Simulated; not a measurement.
# F6AsK, a composed functional: a self-consistent calculation at fixed positions

Program: an electronic-structure code (development build), plane waves with its own PAW datasets. The cell is disordered. It was generated, and needn't be a real material.

## Input

Lengths are in Å, energies in eV and positions fractional. Keys for the starting density, mixing and convergence are left out.

```yaml
crystal:
  lattice:
    - [4.929156, -0.587336, -0.643738]
    - [-0.250568, 5.073516, -0.386545]
    - [-0.376884, -0.233376, 5.113287]
  atoms:
    - { symbol: F, position: [0.538201, 0.361066, 0.399874] }
    - { symbol: F, position: [0.574712, 0.115663, 0.112654] }
    - { symbol: F, position: [0.351105, 0.755098, 0.43439] }
    - { symbol: F, position: [0.92883, 0.242091, 0.389793] }
    - { symbol: F, position: [0.225101, 0.069876, 0.301962] }
    - { symbol: F, position: [0.565676, 0.089142, 0.627371] }
    - { symbol: As, position: [0.184719, 0.176171, 0.805113] }
    - { symbol: K, position: [0.790428, 0.633524, 0.956792] }
kpoints:
  mp_grid: { grid: [4, 4, 4], shift: [0.5, 0.0, 0.0] }
magnetization:
  spin_polarized: false
scf:
  occupations: { method: gaussian, width: 0.0419 }
  lower_state_search: "off"
hamiltonian:
  pseudopotentials: { kind: paw }
  xc: { exchange: { pbe: 0.24, rpw86: 0.76 }, correlation: pbesol }
basis:
  ecutwfc: 420
```

## Result

- Free energy: -11317.6359 eV per cell, -1414.7045 eV per atom (its zero depends on the PAW datasets)
- Energy extrapolated to zero smearing: -11317.6287 eV per cell
- Valence electrons: 66
- k-points at the start of the run: 32
- Spin: not polarised

Electrons near each atom are the smooth valence density's integral over a sphere (radii in Å: F 0.96, As 1.40, K 1.40). The spheres may overlap, only waves up to 11 Å⁻¹ are summed, and the values aren't ionic charges.

| Atom | Electrons |
|---|---|
| F 1 | 6.48 |
| F 2 | 6.54 |
| F 3 | 6.46 |
| F 4 | 6.50 |
| F 5 | 6.50 |
| F 6 | 6.53 |
| As 7 | 13.21 |
| K 8 | 7.79 |

Long-wave Fourier components of the smooth valence density, as its integral over the cell times exp(-iG·r), in electrons:

| h k l | d, Å | Re | Im |
|---|---|---|---|
| 0 0 1 | 4.975 | -6.79 | -2.64 |
| 0 1 0 | 4.974 | 13.3 | -21.1 |
| 1 0 0 | 4.826 | -8.18 | -6.27 |
| 1 0 -1 | 3.916 | 3.11 | 1.14 |
| 1 -1 0 | 3.832 | 1.48 | -9.32 |
| 0 1 -1 | 3.821 | -2.63 | 2.40 |
| 0 1 1 | 3.277 | 0.34 | 4.48 |
| 1 1 0 | 3.184 | -6.36 | -10.8 |
| 1 0 1 | 3.140 | 8.22 | 9.14 |
| 1 -1 -1 | 3.120 | 10.1 | -14.9 |
| 1 1 -1 | 3.035 | -15.2 | 14.3 |
| 1 -1 1 | 2.958 | 7.12 | 2.21 |
| 0 0 2 | 2.487 | -0.74 | 13.8 |
| 0 2 0 | 2.487 | -10.1 | -19.1 |

This state isn't known to be the ground state.
